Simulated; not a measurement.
# Cu4Sr2O6, PBE +U: a self-consistent calculation at fixed positions

Program: an electronic-structure code (development build), plane waves with its own PAW datasets. The cell matches entry 1532418 of the Crystallography Open Database, at 0.963 times its volume per atom.

## Input

Lengths are in Å, energies in eV and positions fractional. Keys for the starting density, mixing and convergence are left out.

```yaml
crystal:
  lattice:
    - [10.48685616, 0.0, 0.0]
    - [0.0, 3.83391183, 0.0]
    - [0.0, 0.0, 3.23746411]
  atoms:
    - { symbol: Cu, position: [0.072, 0.75, 0.72], spin: 1.0 }
    - { symbol: Cu, position: [0.428, 0.75, 0.72], spin: -1.0 }
    - { symbol: Cu, position: [0.572, 0.25, 0.28], spin: 1.0 }
    - { symbol: Cu, position: [0.928, 0.25, 0.28], spin: -1.0 }
    - { symbol: Sr, position: [0.25, 0.25, 0.245] }
    - { symbol: Sr, position: [0.75, 0.75, 0.755] }
    - { symbol: O, position: [0.064, 0.25, 0.753] }
    - { symbol: O, position: [0.436, 0.25, 0.753] }
    - { symbol: O, position: [0.564, 0.75, 0.247] }
    - { symbol: O, position: [0.936, 0.75, 0.247] }
    - { symbol: O, position: [0.25, 0.75, 0.387] }
    - { symbol: O, position: [0.75, 0.25, 0.613] }
kpoints:
  mp_grid: { grid: [2, 5, 6], shift: [0.5, 0.5, 0.0] }
magnetization:
  spin_polarized: true
scf:
  occupations: { method: methfessel_paxton, width: 0.0172 }
hamiltonian:
  pseudopotentials: { kind: paw }
  xc: pbe
  hubbard:
    projectors: all-electron-ortho-atomic
    sites: [{ species: Cu, l: d, u: 4.34, j: 0.95 }]
total_charge: -1
basis:
  ecutwfc: 420
```

## Result

- Free energy: -36972.1527 eV per cell, -3081.0127 eV per atom (its zero depends on the PAW datasets)
- Energy extrapolated to zero smearing: -36972.1527 eV per cell
- Valence electrons: 133
- k-points at the start of the run: 12
- Spin: collinear
- Total spin moment of the cell: about 0.2 μB

Electrons near each atom are the smooth valence density's integral over a sphere (radii in Å: Cu 1.40, Sr 1.40, O 0.95). The spheres may overlap, only waves up to 11 Å⁻¹ are summed, and the values aren't ionic charges. The spin moments are the program's own, from other spheres that don't overlap.

| Atom | Electrons | Spin moment, μB |
|---|---|---|
| Cu 1 | 19.09 | 0.27 |
| Cu 2 | 19.09 | -0.27 |
| Cu 3 | 19.09 | 0.27 |
| Cu 4 | 19.09 | -0.27 |
| Sr 5 | 8.91 | 0.01 |
| Sr 6 | 8.91 | 0.01 |
| O 7 | 5.74 | 0.02 |
| O 8 | 5.74 | -0.01 |
| O 9 | 5.74 | 0.02 |
| O 10 | 5.74 | -0.01 |
| O 11 | 5.84 | 0.08 |
| O 12 | 5.84 | 0.08 |

Long-wave Fourier components of the smooth valence density, as its integral over the cell times exp(-iG·r), in electrons:

| h k l | d, Å | Re | Im |
|---|---|---|---|
| 2 0 0 | 5.243 | 31.6 | 0.00 |
| 1 1 0 | 3.601 | 18.1 | 0.00 |
| 1 -1 0 | 3.601 | -18.1 | 0.00 |
| 0 0 1 | 3.237 | -17.7 | 0.00 |
| 1 0 1 | 3.093 | 16.6 | 0.00 |
| 1 0 -1 | 3.093 | -16.6 | 0.00 |
| 2 0 1 | 2.755 | -0.07 | 0.00 |
| 2 0 -1 | 2.755 | -0.07 | 0.00 |
| 4 0 0 | 2.622 | 2.57 | 0.00 |
| 3 1 0 | 2.583 | 37.4 | 0.00 |
| 3 -1 0 | 2.583 | -37.4 | 0.00 |
| 0 1 1 | 2.474 | -38.5 | 0.00 |
| 0 1 -1 | 2.474 | 38.5 | 0.00 |
| 1 1 1 | 2.408 | -10.4 | 0.00 |

This state isn't known to be the ground state.
